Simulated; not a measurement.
# As2Zn2CuO8, a composed functional: a self-consistent calculation at fixed positions

Program: an electronic-structure code (development build), plane waves with its own PAW datasets. The cell is strained, with displaced atoms. It was generated, and needn't be a real material.

## Input

Lengths are in Å, energies in eV and positions fractional. Keys for the starting density, mixing and convergence are left out.

```yaml
crystal:
  lattice:
    - [5.216683, -0.001138, 0.003766]
    - [0.388548, 6.700773, 0.044547]
    - [-2.039691, -1.690687, 4.665075]
  atoms:
    - { symbol: As, position: [0.856996, 0.278285, 0.13656] }
    - { symbol: As, position: [0.172831, 0.702705, 0.867239] }
    - { symbol: Zn, position: [0.268734, 0.187455, 0.771859] }
    - { symbol: Zn, position: [0.7714, 0.833086, 0.25304] }
    - { symbol: Cu, position: [0.516823, 0.496629, 0.502972] }
    - { symbol: O, position: [0.629098, 0.150104, 0.784301] }
    - { symbol: O, position: [0.326695, 0.813377, 0.195758] }
    - { symbol: O, position: [0.188707, 0.336237, 0.131193] }
    - { symbol: O, position: [0.819222, 0.679159, 0.873647] }
    - { symbol: O, position: [0.741378, 0.492609, 0.253595] }
    - { symbol: O, position: [0.25366, 0.484789, 0.718311] }
    - { symbol: O, position: [0.894142, 0.099305, 0.272983] }
    - { symbol: O, position: [0.094567, 0.878754, 0.696788] }
kpoints:
  mp_grid: { grid: [4, 3, 4], shift: [0.0, 0.5, 0.0] }
magnetization:
  spin_polarized: false
scf:
  occupations: { method: fermi_dirac, width: 0.1343 }
  lower_state_search: "off"
hamiltonian:
  pseudopotentials: { kind: paw }
  xc: { exchange: pbe, correlation: pbe }
total_charge: 2
basis:
  ecutwfc: 420
```

## Result

- Free energy: -27518.6265 eV per cell, -2116.8174 eV per atom (its zero depends on the PAW datasets)
- Energy extrapolated to zero smearing: -27518.3520 eV per cell
- Valence electrons: 119
- k-points at the start of the run: 26
- Spin: not polarised

Electrons near each atom are the smooth valence density's integral over a sphere (radii in Å: As 1.40, Zn 1.40, Cu 1.40, O 0.95). The spheres may overlap, only waves up to 11 Å⁻¹ are summed, and the values aren't ionic charges.

| Atom | Electrons |
|---|---|
| As 1 | 17.23 |
| As 2 | 17.50 |
| Zn 3 | 11.36 |
| Zn 4 | 11.17 |
| Cu 5 | 18.15 |
| O 6 | 5.62 |
| O 7 | 5.79 |
| O 8 | 5.61 |
| O 9 | 5.54 |
| O 10 | 5.86 |
| O 11 | 5.92 |
| O 12 | 5.87 |
| O 13 | 5.68 |

Long-wave Fourier components of the smooth valence density, as its integral over the cell times exp(-iG·r), in electrons:

| h k l | d, Å | Re | Im |
|---|---|---|---|
| 0 1 0 | 6.315 | -16.5 | -0.65 |
| 1 0 0 | 4.812 | 3.18 | -0.22 |
| 0 0 1 | 4.678 | 7.22 | -0.32 |
| 0 1 -1 | 4.558 | 14.3 | 0.75 |
| 1 0 -1 | 4.268 | -11.2 | 1.64 |
| 1 1 -1 | 4.002 | 8.16 | 3.98 |
| 1 -1 0 | 3.979 | 10.8 | -0.01 |
| 1 1 0 | 3.692 | 18.7 | 4.12 |
| 0 1 1 | 3.272 | 6.41 | -2.01 |
| 1 -1 -1 | 3.203 | -43.6 | 3.90 |
| 0 2 0 | 3.158 | -12.2 | 0.76 |
| 0 2 -1 | 3.151 | -57.0 | -3.02 |
| 1 2 -1 | 2.885 | 15.6 | -1.44 |
| 1 -1 1 | 2.884 | -6.90 | 2.27 |

This state isn't known to be the ground state.
